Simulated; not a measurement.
# Rh4Zn4, r2SCAN with spin-orbit coupling: a self-consistent calculation at fixed positions

Program: an electronic-structure code (development build), plane waves with its own PAW datasets. The cell is a known structure type with other elements put in, at an estimated volume. It was generated, and needn't be a real material.

## Input

Lengths are in Å, energies in eV and positions fractional. Keys for the starting density, mixing and convergence are left out.

```yaml
crystal:
  lattice:
    - [5.934542, 0.0, 0.0]
    - [0.0, 5.482269, 0.0]
    - [0.0, 0.0, 3.30055]
  atoms:
    - { symbol: Rh, position: [0.166, 0.005, 0.25] }
    - { symbol: Rh, position: [0.834, 0.995, 0.75] }
    - { symbol: Rh, position: [0.666, 0.495, 0.75] }
    - { symbol: Rh, position: [0.334, 0.505, 0.25] }
    - { symbol: Zn, position: [0.575, 0.19, 0.25] }
    - { symbol: Zn, position: [0.425, 0.81, 0.75] }
    - { symbol: Zn, position: [0.075, 0.31, 0.75] }
    - { symbol: Zn, position: [0.925, 0.69, 0.25] }
kpoints:
  mp_grid: { grid: [3, 4, 5], shift: [0.0, 0.5, 0.5] }
magnetization:
  noncollinear: true
  spin_orbit: true
scf:
  occupations: { method: fermi_dirac }
hamiltonian:
  pseudopotentials: { kind: paw_fr }
  xc: r2scan
basis:
  ecutwfc: 500
```

## Result

- Free energy: -38925.8431 eV per cell, -4865.7304 eV per atom (its zero depends on the PAW datasets)
- Energy extrapolated to zero smearing: -38925.7288 eV per cell
- Valence electrons: 116
- k-points at the start of the run: 12
- Spin: spinor wavefunctions, with every site's spin moment under 0.01 μB

Electrons near each atom are the smooth valence density's integral over a sphere (radii in Å: Rh 1.40, Zn 1.40). The spheres may overlap, only waves up to 11 Å⁻¹ are summed, and the values aren't ionic charges.

| Atom | Electrons |
|---|---|
| Rh 1 | 16.69 |
| Rh 2 | 16.69 |
| Rh 3 | 16.69 |
| Rh 4 | 16.69 |
| Zn 5 | 11.94 |
| Zn 6 | 11.94 |
| Zn 7 | 11.94 |
| Zn 8 | 11.94 |

Long-wave Fourier components of the smooth valence density, as the integral over the cell of the density times exp(-iG·r), in electrons:

| h k l | d, Å | Re | Im |
|---|---|---|---|
| 1 1 0 | 4.027 | 13.6 | 0.00 |
| 1 -1 0 | 4.027 | 13.6 | 0.00 |
| 2 0 0 | 2.967 | -1.28 | 0.00 |
| 1 0 1 | 2.885 | -20.9 | 0.00 |
| 1 0 -1 | 2.885 | 20.9 | 0.00 |
| 0 2 0 | 2.741 | 16.0 | 0.00 |
| 2 1 0 | 2.610 | -24.4 | 0.00 |
| 2 -1 0 | 2.610 | 24.4 | 0.00 |
| 1 1 1 | 2.553 | 24.8 | 0.00 |
| 1 1 -1 | 2.553 | -24.8 | 0.00 |
| 1 -1 1 | 2.553 | -24.8 | 0.00 |
| 1 -1 -1 | 2.553 | 24.8 | 0.00 |
| 1 2 0 | 2.489 | 7.42 | 0.00 |
| 1 -2 0 | 2.489 | -7.42 | 0.00 |

This state isn't known to be the ground state.
